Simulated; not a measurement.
# Cd2Br4S2CuBa, r2SCAN: a self-consistent calculation at fixed positions

Program: an electronic-structure code (development build), plane waves with its own PAW datasets. The cell is a stack of two films. It was generated, and needn't be a real material.

## Input

Lengths are in Å, energies in eV and positions fractional. Keys for the starting density, mixing and convergence are left out.

```yaml
crystal:
  lattice:
    - [3.959875, -0.034093, -0.043686]
    - [2.009463, -3.413644, -0.018964]
    - [-0.228273, -0.01737, 20.664076]
  atoms:
    - { symbol: Cd, position: [0.431594, 0.546619, 0.267316] }
    - { symbol: Cd, position: [0.110358, 0.203633, 0.575663] }
    - { symbol: Br, position: [0.688518, 0.989116, 0.185454] }
    - { symbol: Br, position: [0.329299, 0.581996, 0.50524] }
    - { symbol: Br, position: [0.394629, 0.575008, 0.039662] }
    - { symbol: Br, position: [0.007685, 0.321712, 0.351594] }
    - { symbol: S, position: [0.220827, 0.482816, 0.748909] }
    - { symbol: S, position: [0.66103, 0.731529, 0.956515] }
    - { symbol: Cu, position: [0.244668, 0.515319, 0.870915] }
    - { symbol: Ba, position: [0.529713, 0.855899, 0.692471] }
kpoints:
  mp_grid: { grid: [5, 5, 1], shift: [0.0, 0.0, 0.5] }
magnetization:
  spin_polarized: false
scf:
  occupations: { method: fermi_dirac }
  lower_state_search: "off"
hamiltonian:
  pseudopotentials: { kind: paw }
  xc: r2scan
basis:
  ecutwfc: 500
```

## Result

- Free energy: -42117.2031 eV per cell, -4211.7203 eV per atom (its zero depends on the PAW datasets)
- Energy extrapolated to zero smearing: -42117.1358 eV per cell
- Valence electrons: 109
- k-points at the start of the run: 13
- Spin: not polarised

Electrons near each atom are the smooth valence density's integral over a sphere (radii in Å: Cd 1.40, Br 1.40, S 1.32, Cu 1.40, Ba 1.40). The spheres may overlap, only waves up to 11 Å⁻¹ are summed, and the values aren't ionic charges.

| Atom | Electrons |
|---|---|
| Cd 1 | 18.57 |
| Cd 2 | 18.83 |
| Br 3 | 6.09 |
| Br 4 | 6.16 |
| Br 5 | 6.00 |
| Br 6 | 6.08 |
| S 7 | 5.66 |
| S 8 | 5.07 |
| Cu 9 | 17.93 |
| Ba 10 | 7.76 |

Long-wave Fourier components of the smooth valence density, as its integral over the cell times exp(-iG·r), in electrons:

| h k l | d, Å | Re | Im |
|---|---|---|---|
| 0 0 1 | 20.660 | -6.11 | 6.36 |
| 0 0 2 | 10.330 | -10.2 | 1.88 |
| 0 0 3 | 6.887 | -1.26 | 38.3 |
| 0 0 4 | 5.165 | 3.73 | -17.1 |
| 0 0 5 | 4.132 | -10.0 | -5.98 |
| 1 1 0 | 3.446 | 6.25 | 4.74 |
| 0 0 6 | 3.443 | -15.2 | -19.9 |
| 1 1 -1 | 3.409 | 6.12 | 41.8 |
| 0 1 0 | 3.396 | -30.0 | -2.00 |
| 1 0 0 | 3.395 | -8.77 | -32.5 |
| 1 1 1 | 3.389 | 1.26 | 4.38 |
| 1 0 -1 | 3.361 | -25.2 | -10.9 |
| 0 1 1 | 3.352 | -7.46 | 18.4 |
| 0 1 -1 | 3.350 | -15.3 | 13.9 |

This state isn't known to be the ground state.
